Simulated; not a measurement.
# Ge4Ca2Be4, PBE: a self-consistent calculation at fixed positions

Program: an electronic-structure code (development build), plane waves with its own PAW datasets. The cell matches entry 7222659 of the Crystallography Open Database, at 0.971 times its volume per atom.

## Input

Lengths are in Å, energies in eV and positions fractional. Keys for the starting density, mixing and convergence are left out.

```yaml
crystal:
  lattice:
    - [3.980096, 0.0, 0.0]
    - [0.0, 3.980096, 0.0]
    - [0.0, 0.0, 9.821531]
  atoms:
    - { symbol: Ge, position: [0.25, 0.25, 0.368] }
    - { symbol: Ge, position: [0.75, 0.75, 0.632] }
    - { symbol: Ca, position: [0.25, 0.25, 0.749] }
    - { symbol: Ca, position: [0.75, 0.75, 0.251] }
    - { symbol: Be, position: [0.25, 0.25, 0.108] }
    - { symbol: Be, position: [0.75, 0.75, 0.892] }
    - { symbol: Ge, position: [0.75, 0.25, 0.0] }
    - { symbol: Ge, position: [0.25, 0.75, 0.0] }
    - { symbol: Be, position: [0.75, 0.25, 0.5] }
    - { symbol: Be, position: [0.25, 0.75, 0.5] }
kpoints:
  mp_grid: { grid: [5, 5, 2], shift: [0.0, 0.0, 0.0] }
magnetization:
  spin_polarized: false
scf:
  occupations: { method: fermi_dirac }
  lower_state_search: "off"
hamiltonian:
  pseudopotentials: { kind: paw }
  xc: pbe
basis:
  ecutwfc: 420
```

## Result

- Free energy: -21186.6879 eV per cell, -2118.6688 eV per atom (its zero depends on the PAW datasets)
- Energy extrapolated to zero smearing: -21186.6529 eV per cell
- Valence electrons: 84
- k-points at the start of the run: 12
- Spin: not polarised

Electrons near each atom are the smooth valence density's integral over a sphere (radii in Å: Ge 1.40, Ca 1.40, Be 1.31). The spheres may overlap, only waves up to 11 Å⁻¹ are summed, and the values aren't ionic charges.

| Atom | Electrons |
|---|---|
| Ge 1 | 13.13 |
| Ge 2 | 13.13 |
| Ca 3 | 8.53 |
| Ca 4 | 8.53 |
| Be 5 | 2.21 |
| Be 6 | 2.21 |
| Ge 7 | 13.25 |
| Ge 8 | 13.25 |
| Be 9 | 1.89 |
| Be 10 | 1.89 |

Long-wave Fourier components of the smooth valence density, as its integral over the cell times exp(-iG·r), in electrons:

| h k l | d, Å | Re | Im |
|---|---|---|---|
| 0 0 1 | 9.822 | 7.78 | 0.00 |
| 0 0 2 | 4.911 | 9.42 | 0.00 |
| 0 1 1 | 3.689 | -4.04 | 0.00 |
| 0 1 -1 | 3.689 | 4.04 | 0.00 |
| 1 0 1 | 3.689 | -4.04 | 0.00 |
| 1 0 -1 | 3.689 | 4.04 | 0.00 |
| 0 0 3 | 3.274 | 34.7 | 0.00 |
| 0 1 2 | 3.092 | 18.3 | 0.00 |
| 0 1 -2 | 3.092 | -18.3 | 0.00 |
| 1 0 2 | 3.092 | 18.3 | 0.00 |
| 1 0 -2 | 3.092 | -18.3 | 0.00 |
| 1 1 0 | 2.814 | -10.5 | 0.00 |
| 1 -1 0 | 2.814 | 10.5 | 0.00 |
| 1 1 1 | 2.705 | 29.1 | 0.00 |

This state isn't known to be the ground state.
